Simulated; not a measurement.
# SCH4, r2SCAN: a self-consistent calculation at fixed positions

Program: an electronic-structure code (development build), plane waves with its own PAW datasets. The system is an isolated atom, molecule or cluster in a periodic box.

## Input

Lengths are in Å, energies in eV and positions fractional. Keys for the starting density, mixing and convergence are left out.

```yaml
crystal:
  lattice:
    - [11.019105, 0.0, 0.0]
    - [0.0, 11.001036, 0.0]
    - [0.0, 0.0, 12.253187]
  atoms:
    - { symbol: S, position: [0.579921657, 0.522284284, 0.44906809] }
    - { symbol: C, position: [0.516002729, 0.492912983, 0.568389591] }
    - { symbol: H, position: [0.478555494, 0.506655956, 0.37777007] }
    - { symbol: H, position: [0.545488082, 0.420768285, 0.611585821] }
    - { symbol: H, position: [0.420078343, 0.484315152, 0.561975041] }
    - { symbol: H, position: [0.52678431, 0.579231715, 0.62222993] }
kpoints:
  mp_grid: { grid: [1, 1, 1], shift: [0.0, 0.0, 0.0] }
magnetization:
  spin_polarized: false
scf:
  occupations: { method: fermi_dirac }
  lower_state_search: "off"
hamiltonian:
  pseudopotentials: { kind: paw }
  xc: r2scan
basis:
  ecutwfc: 500
```

## Result

- Free energy: -1221.2283 eV per cell, -203.5380 eV per atom (its zero depends on the PAW datasets)
- Energy extrapolated to zero smearing: -1221.2283 eV per cell
- Valence electrons: 14
- k-points at the start of the run: 1
- Spin: not polarised

Electrons near each atom are the smooth valence density's integral over a sphere (radii in Å: S 1.32, C 1.06, H 0.66). The spheres may overlap, only waves up to 11 Å⁻¹ are summed, and the values aren't ionic charges.

| Atom | Electrons |
|---|---|
| S 1 | 5.83 |
| C 2 | 4.76 |
| H 3 | 0.69 |
| H 4 | 0.99 |
| H 5 | 0.91 |
| H 6 | 0.80 |

Long-wave Fourier components of the smooth valence density, as its integral over the cell times exp(-iG·r), in electrons:

| h k l | d, Å | Re | Im |
|---|---|---|---|
| 0 0 1 | 12.253 | -12.0 | 0.72 |
| 1 0 0 | 11.019 | -12.4 | 3.07 |
| 0 1 0 | 11.001 | -13.0 | 0.59 |
| 1 0 1 | 8.193 | 11.2 | -3.61 |
| 1 0 -1 | 8.193 | 10.1 | -1.80 |
| 0 1 1 | 8.186 | 11.5 | -1.16 |
| 0 1 -1 | 8.186 | 10.8 | 0.14 |
| 1 1 0 | 7.785 | 11.2 | -3.27 |
| 1 -1 0 | 7.785 | 11.9 | -2.31 |
| 1 1 1 | 6.571 | -10.4 | 3.81 |
| 1 1 -1 | 6.571 | -8.80 | 1.95 |
| 1 -1 1 | 6.571 | -10.4 | 2.76 |
| 1 -1 -1 | 6.571 | -9.97 | 1.35 |
| 0 0 2 | 6.127 | 7.16 | -1.09 |

This state isn't known to be the ground state.
